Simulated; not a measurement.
# Tm2P2, r2SCAN: a self-consistent calculation at fixed positions

Program: an electronic-structure code (development build), plane waves with its own PAW datasets. The cell is a known structure type with other elements put in, at an estimated volume. It was generated, and needn't be a real material.

## Input

Lengths are in Å, energies in eV and positions fractional. Keys for the starting density, mixing and convergence are left out.

```yaml
crystal:
  lattice:
    - [5.49420075, 2.74710038, 2.74710038]
    - [2.74710038, 5.49420075, 2.74710038]
    - [2.74710038, 2.74710038, 5.49420075]
  atoms:
    - { symbol: Tm, position: [0.0, 0.0, 0.0], spin: 2.0 }
    - { symbol: Tm, position: [0.5, 0.5, 0.5], spin: -2.0 }
    - { symbol: P, position: [0.25, 0.25, 0.25] }
    - { symbol: P, position: [0.75, 0.75, 0.75] }
kpoints:
  mp_grid: { grid: [5, 5, 5], shift: [0.5, 0.5, 0.5] }
magnetization:
  spin_polarized: true
scf:
  occupations: { method: fermi_dirac, width: 0.0109 }
hamiltonian:
  pseudopotentials: { kind: paw }
  xc: r2scan
basis:
  ecutwfc: 500
```

## Result

- Free energy: -27370.6792 eV per cell, -6842.6698 eV per atom (its zero depends on the PAW datasets)
- Energy extrapolated to zero smearing: -27370.6785 eV per cell
- Valence electrons: 56
- k-points at the start of the run: 63 (the crystal's symmetry wasn't imposed)
- Spin: collinear
- Total spin moment of the cell: about 0.0 μB

Electrons near each atom are the smooth valence density's integral over a sphere (radii in Å: Tm 1.40, P 1.39). The spheres may overlap, only waves up to 11 Å⁻¹ are summed, and the values aren't ionic charges. The spin moments are the program's own, from other spheres that don't overlap.

| Atom | Electrons | Spin moment, μB |
|---|---|---|
| Tm 1 | 20.84 | 1.85 |
| Tm 2 | 20.84 | -1.85 |
| P 3 | 4.74 | 0.00 |
| P 4 | 4.74 | 0.00 |

Long-wave Fourier components of the smooth valence density, as its integral over the cell times exp(-iG·r), in electrons:

| h k l | d, Å | Re | Im |
|---|---|---|---|
| 2 2 2 | 3.172 | 28.0 | 0.00 |
| 0 1 1 | 3.172 | 28.0 | 0.00 |
| 1 0 1 | 3.172 | 28.0 | 0.00 |
| 1 1 0 | 3.172 | 28.0 | 0.00 |
| 1 1 2 | 2.747 | 32.6 | 0.00 |
| 1 2 1 | 2.747 | 32.6 | 0.00 |
| 2 1 1 | 2.747 | 32.6 | 0.00 |
| 2 2 3 | 2.115 | -0.03 | 0.00 |
| 2 3 2 | 2.115 | 0.03 | 0.00 |
| 2 3 3 | 1.942 | 22.7 | 0.00 |
| 3 2 3 | 1.942 | 22.7 | 0.00 |
| 3 3 2 | 1.942 | 22.7 | 0.00 |
| 0 1 -1 | 1.942 | 22.7 | 0.00 |
| 1 0 -1 | 1.942 | 22.7 | 0.00 |

This state isn't known to be the ground state. An open f shell has many self-consistent states, and a run often ends in a higher one.
